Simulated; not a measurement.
# Ba3In2Br2O5, a composed functional: a self-consistent calculation at fixed positions

Program: an electronic-structure code (development build), plane waves with its own PAW datasets. The cell is a known structure type with other elements put in, at an estimated volume. It was generated, and needn't be a real material.

## Input

Lengths are in Å, energies in eV and positions fractional. Keys for the starting density, mixing and convergence are left out.

```yaml
crystal:
  lattice:
    - [0.0, 4.285653, 0.0]
    - [4.285653, 0.0, 0.0]
    - [2.142827, 2.142827, -12.610903]
  atoms:
    - { symbol: Ba, position: [0.5, 0.5, 0.0] }
    - { symbol: Ba, position: [0.3386, 0.3386, 0.3228] }
    - { symbol: Ba, position: [0.6614, 0.6614, 0.6772] }
    - { symbol: In, position: [0.0822, 0.0822, 0.8356] }
    - { symbol: In, position: [0.9178, 0.9178, 0.1644] }
    - { symbol: Br, position: [0.2053, 0.2053, 0.5894] }
    - { symbol: Br, position: [0.7947, 0.7947, 0.4106] }
    - { symbol: O, position: [0.594, 0.094, 0.812] }
    - { symbol: O, position: [0.094, 0.594, 0.812] }
    - { symbol: O, position: [0.406, 0.906, 0.188] }
    - { symbol: O, position: [0.906, 0.406, 0.188] }
    - { symbol: O, position: [0.0, 0.0, 0.0] }
kpoints:
  mp_grid: { grid: [4, 4, 2], shift: [0.5, 0.5, 0.5] }
magnetization:
  spin_polarized: false
scf:
  occupations: { method: fermi_dirac }
  lower_state_search: "off"
hamiltonian:
  pseudopotentials: { kind: paw }
  xc: { exchange: { pbe: 0.41, rpbe: 0.59 }, correlation: pbesol }
basis:
  ecutwfc: 420
```

## Result

- Free energy: -37570.5834 eV per cell, -3130.8820 eV per atom (its zero depends on the PAW datasets)
- Energy extrapolated to zero smearing: -37570.5834 eV per cell
- Valence electrons: 100
- k-points at the start of the run: 10
- Spin: not polarised

Electrons near each atom are the smooth valence density's integral over a sphere (radii in Å: Ba 1.40, In 1.40, Br 1.40, O 0.95). The spheres may overlap, only waves up to 11 Å⁻¹ are summed, and the values aren't ionic charges.

| Atom | Electrons |
|---|---|
| Ba 1 | 7.32 |
| Ba 2 | 7.43 |
| Ba 3 | 7.43 |
| In 4 | 11.65 |
| In 5 | 11.65 |
| Br 6 | 6.19 |
| Br 7 | 6.19 |
| O 8 | 5.65 |
| O 9 | 5.65 |
| O 10 | 5.65 |
| O 11 | 5.65 |
| O 12 | 5.68 |

Long-wave Fourier components of the smooth valence density, as its integral over the cell times exp(-iG·r), in electrons:

| h k l | d, Å | Re | Im |
|---|---|---|---|
| 0 0 1 | 12.611 | 17.5 | 0.00 |
| 0 0 2 | 6.306 | -17.9 | 0.00 |
| 0 1 0 | 4.225 | 12.9 | 0.00 |
| 0 1 1 | 4.225 | 12.9 | 0.00 |
| 1 0 0 | 4.225 | 12.9 | 0.00 |
| 1 0 1 | 4.225 | 12.9 | 0.00 |
| 0 0 3 | 4.204 | -15.8 | 0.00 |
| 0 1 2 | 3.818 | 4.41 | 0.00 |
| 1 0 2 | 3.818 | 4.41 | 0.00 |
| 0 1 -1 | 3.818 | 4.41 | 0.00 |
| 1 0 -1 | 3.818 | 4.41 | 0.00 |
| 0 1 3 | 3.266 | -8.89 | 0.00 |
| 1 0 3 | 3.266 | -8.89 | 0.00 |
| 0 1 -2 | 3.266 | -8.89 | 0.00 |

This state isn't known to be the ground state.
